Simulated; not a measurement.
# Au4Yb4Mg3, PBE +U: a self-consistent calculation at fixed positions

Program: an electronic-structure code (development build), plane waves with its own PAW datasets. The cell is a crystal's, with a point defect. It was generated, and needn't be a real material.

## Input

Lengths are in Å, energies in eV and positions fractional. Keys for the starting density, mixing and convergence are left out.

```yaml
crystal:
  lattice:
    - [7.478037, -0.052816, 0.089718]
    - [-0.0312, 4.581728, 0.084113]
    - [0.105052, 0.166721, 8.577363]
  atoms:
    - { symbol: Au, position: [0.237844, 0.207971, 0.371796] }
    - { symbol: Au, position: [0.23224, 0.742882, 0.86985] }
    - { symbol: Au, position: [0.758725, 0.220342, 0.114653] }
    - { symbol: Au, position: [0.736595, 0.78914, 0.638241] }
    - { symbol: Yb, position: [0.027573, 0.258686, 0.674156] }
    - { symbol: Yb, position: [0.490848, 0.747454, 0.179635] }
    - { symbol: Yb, position: [0.537744, 0.213955, 0.819462] }
    - { symbol: Yb, position: [0.964918, 0.738079, 0.326313] }
    - { symbol: Mg, position: [0.159808, 0.275354, 0.068245] }
    - { symbol: Mg, position: [0.3832, 0.791755, 0.575835] }
    - { symbol: Mg, position: [0.638941, 0.278469, 0.41174] }
kpoints:
  mp_grid: { grid: [3, 4, 2], shift: [0.0, 0.0, 0.5] }
magnetization:
  spin_polarized: false
scf:
  occupations: { method: fermi_dirac }
hamiltonian:
  pseudopotentials: { kind: paw }
  xc: pbe
  hubbard:
    projectors: all-electron-ortho-atomic
    sites: [{ species: Yb, l: f, u_eff: 5.76 }]
basis:
  ecutwfc: 420
```

## Result

- Free energy: -113553.4986 eV per cell, -10323.0453 eV per atom (its zero depends on the PAW datasets)
- Energy extrapolated to zero smearing: -113553.4172 eV per cell
- Valence electrons: 202
- k-points at the start of the run: 12
- Spin: not polarised

Electrons near each atom are the smooth valence density's integral over a sphere (radii in Å: Au 1.40, Yb 1.40, Mg 1.40). The spheres may overlap, only waves up to 11 Å⁻¹ are summed, and the values aren't ionic charges.

| Atom | Electrons |
|---|---|
| Au 1 | 17.86 |
| Au 2 | 17.82 |
| Au 3 | 17.82 |
| Au 4 | 17.84 |
| Yb 5 | 22.05 |
| Yb 6 | 22.07 |
| Yb 7 | 22.09 |
| Yb 8 | 22.07 |
| Mg 9 | 8.93 |
| Mg 10 | 8.98 |
| Mg 11 | 8.94 |

Eigenvalues of the Hubbard occupation matrices (for one spin):

- Yb 5 4f: 0.99 0.99 1.00 1.00 1.00 1.00 1.00
- Yb 6 4f: 0.99 0.99 1.00 1.00 1.00 1.00 1.00
- Yb 7 4f: 0.99 0.99 0.99 0.99 1.00 1.00 1.00
- Yb 8 4f: 0.99 0.99 0.99 1.00 1.00 1.00 1.00

Long-wave Fourier components of the smooth valence density, as its integral over the cell times exp(-iG·r), in electrons:

| h k l | d, Å | Re | Im |
|---|---|---|---|
| 0 0 1 | 8.571 | -7.65 | -2.44 |
| 1 0 0 | 7.476 | -5.27 | -1.88 |
| 1 0 1 | 5.704 | -16.6 | -6.72 |
| 1 0 -1 | 5.566 | -23.1 | -1.62 |
| 0 1 0 | 4.579 | 10.9 | -7.52 |
| 0 0 2 | 4.285 | -35.7 | -5.21 |
| 0 1 1 | 4.104 | 13.8 | -2.77 |
| 0 1 -1 | 3.976 | -18.4 | -11.6 |
| 1 -1 0 | 3.930 | -10.6 | 9.87 |
| 1 1 0 | 3.880 | -4.27 | -4.84 |
| 1 0 2 | 3.758 | 30.0 | -5.68 |
| 2 0 0 | 3.738 | 10.4 | -17.6 |
| 1 0 -2 | 3.679 | -30.1 | -6.75 |
| 1 -1 -1 | 3.599 | -21.2 | 18.3 |

This state isn't known to be the ground state.
